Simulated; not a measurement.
# MgAu3, a composed functional: a self-consistent calculation at fixed positions

Program: an electronic-structure code (development build), plane waves with its own PAW datasets. The cell is a known structure type with other elements put in, then strained and with its atoms displaced. It was generated, and needn't be a real material.

## Input

Lengths are in Å, energies in eV and positions fractional. Keys for the starting density, mixing and convergence are left out.

```yaml
crystal:
  lattice:
    - [4.117492, 0.079728, 0.061409]
    - [0.079728, 4.187293, -0.115376]
    - [0.058877, -0.110619, 4.047611]
  atoms:
    - { symbol: Mg, position: [0.03784, 0.016346, 0.992767] }
    - { symbol: Au, position: [0.51486, 0.519501, 0.968161] }
    - { symbol: Au, position: [0.984744, 0.456614, 0.492575] }
    - { symbol: Au, position: [0.480935, 0.980526, 0.475062] }
kpoints:
  mp_grid: { grid: [3, 3, 3], shift: [0, 0, 0] }
magnetization:
  spin_polarized: false
scf:
  occupations: { method: fermi_dirac }
hamiltonian:
  pseudopotentials: { kind: paw }
  xc:
    exchange: pbe
    correlation: pbe
    exx: { coeff: 0.443, omega: 0.208 }
basis:
  ecutwfc: 420
```

## Result

The hybrid ran on the mesh above. Its free energy and density were then corrected to a 5×4×5 mesh, by adding the change that a PBE run showed between the two meshes.

- Free energy: -41389.2900 eV per cell, -10347.3225 eV per atom (its zero depends on the PAW datasets)
- Valence electrons: 67
- k-points at the start of the run: 14
- Spin: not polarised

Electrons near each atom are the smooth valence density's integral over a sphere (radii in Å: Mg 1.40, Au 1.40). The spheres may overlap, only waves up to 11 Å⁻¹ are summed, and the values aren't ionic charges.

| Atom | Electrons |
|---|---|
| Mg 1 | 9.05 |
| Au 2 | 17.94 |
| Au 3 | 17.95 |
| Au 4 | 17.94 |

Long-wave Fourier components of the smooth valence density, as its integral over the cell times exp(-iG·r), in electrons:

| h k l | d, Å | Re | Im |
|---|---|---|---|
| 0 1 0 | 4.180 | -6.13 | -1.22 |
| 1 0 0 | 4.114 | -6.68 | -0.91 |
| 0 0 1 | 4.042 | -6.59 | 0.29 |
| 1 1 0 | 2.992 | -4.21 | -12.0 |
| 0 1 -1 | 2.990 | -4.42 | 5.74 |
| 1 0 1 | 2.929 | -4.91 | -1.04 |
| 1 -1 0 | 2.876 | -4.26 | 1.43 |
| 1 0 -1 | 2.839 | -4.08 | 0.34 |
| 0 1 1 | 2.828 | -4.35 | -0.80 |
| 1 1 -1 | 2.425 | 32.6 | -2.42 |
| 1 -1 1 | 2.413 | 33.8 | 1.76 |
| 1 1 1 | 2.385 | 32.0 | 5.27 |
| 1 -1 -1 | 2.279 | 31.5 | -5.86 |
| 0 2 0 | 2.090 | 27.0 | 2.73 |

This state isn't known to be the ground state.
